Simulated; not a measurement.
# OsCa2H2, a composed functional: a self-consistent calculation at fixed positions

Program: an electronic-structure code (development build), plane waves with its own PAW datasets. The cell is a known structure type with other elements put in, at an estimated volume. It was generated, and needn't be a real material.

## Input

Lengths are in Å, energies in eV and positions fractional. Keys for the starting density, mixing and convergence are left out.

```yaml
crystal:
  lattice:
    - [0.0, 3.629118, 0.0]
    - [3.629118, 0.0, 0.0]
    - [1.814559, 1.814559, -6.194654]
  atoms:
    - { symbol: Os, position: [0.0, 0.0, 0.0] }
    - { symbol: Ca, position: [0.34681, 0.34681, 0.30638] }
    - { symbol: Ca, position: [0.65319, 0.65319, 0.69362] }
    - { symbol: H, position: [0.14331, 0.14331, 0.71338] }
    - { symbol: H, position: [0.85669, 0.85669, 0.28662] }
kpoints:
  mp_grid: { grid: [3, 3, 2], shift: [0, 0, 0] }
magnetization:
  spin_polarized: false
scf:
  occupations: { method: fermi_dirac, width: 0.0599 }
hamiltonian:
  pseudopotentials: { kind: paw }
  xc:
    exchange: pbe
    correlation: pbe
    exx: { coeff: 0.444, omega: 0.322 }
basis:
  ecutwfc: 420
```

## Result

The hybrid ran on the mesh above. Its free energy and density were then corrected to a 5×5×3 mesh, by adding the change that a PBE run showed between the two meshes.

- Free energy: -15054.9402 eV per cell, -3010.9880 eV per atom (its zero depends on the PAW datasets)
- Valence electrons: 38
- k-points at the start of the run: 8
- Spin: not polarised

Electrons near each atom are the smooth valence density's integral over a sphere (radii in Å: Os 1.40, Ca 1.40, H 0.66). The spheres may overlap, only waves up to 11 Å⁻¹ are summed, and the values aren't ionic charges.

| Atom | Electrons |
|---|---|
| Os 1 | 14.68 |
| Ca 2 | 8.44 |
| Ca 3 | 8.44 |
| H 4 | 0.69 |
| H 5 | 0.69 |

Long-wave Fourier components of the smooth valence density, as its integral over the cell times exp(-iG·r), in electrons:

| h k l | d, Å | Re | Im |
|---|---|---|---|
| 0 0 1 | 6.195 | 8.06 | 0.00 |
| 0 1 0 | 3.483 | 4.20 | 0.00 |
| 0 1 1 | 3.483 | 4.20 | 0.00 |
| 1 0 0 | 3.483 | 4.20 | 0.00 |
| 1 0 1 | 3.483 | 4.20 | 0.00 |
| 0 0 2 | 3.097 | -0.82 | 0.00 |
| 0 1 2 | 2.726 | 16.9 | 0.00 |
| 0 1 -1 | 2.726 | 16.9 | 0.00 |
| 1 0 2 | 2.726 | 16.9 | 0.00 |
| 1 0 -1 | 2.726 | 16.9 | 0.00 |
| 1 1 1 | 2.566 | 18.4 | 0.00 |
| 1 -1 0 | 2.566 | 18.4 | 0.00 |
| 1 1 0 | 2.371 | 3.23 | 0.00 |
| 1 1 2 | 2.371 | 3.24 | 0.00 |

This state isn't known to be the ground state.
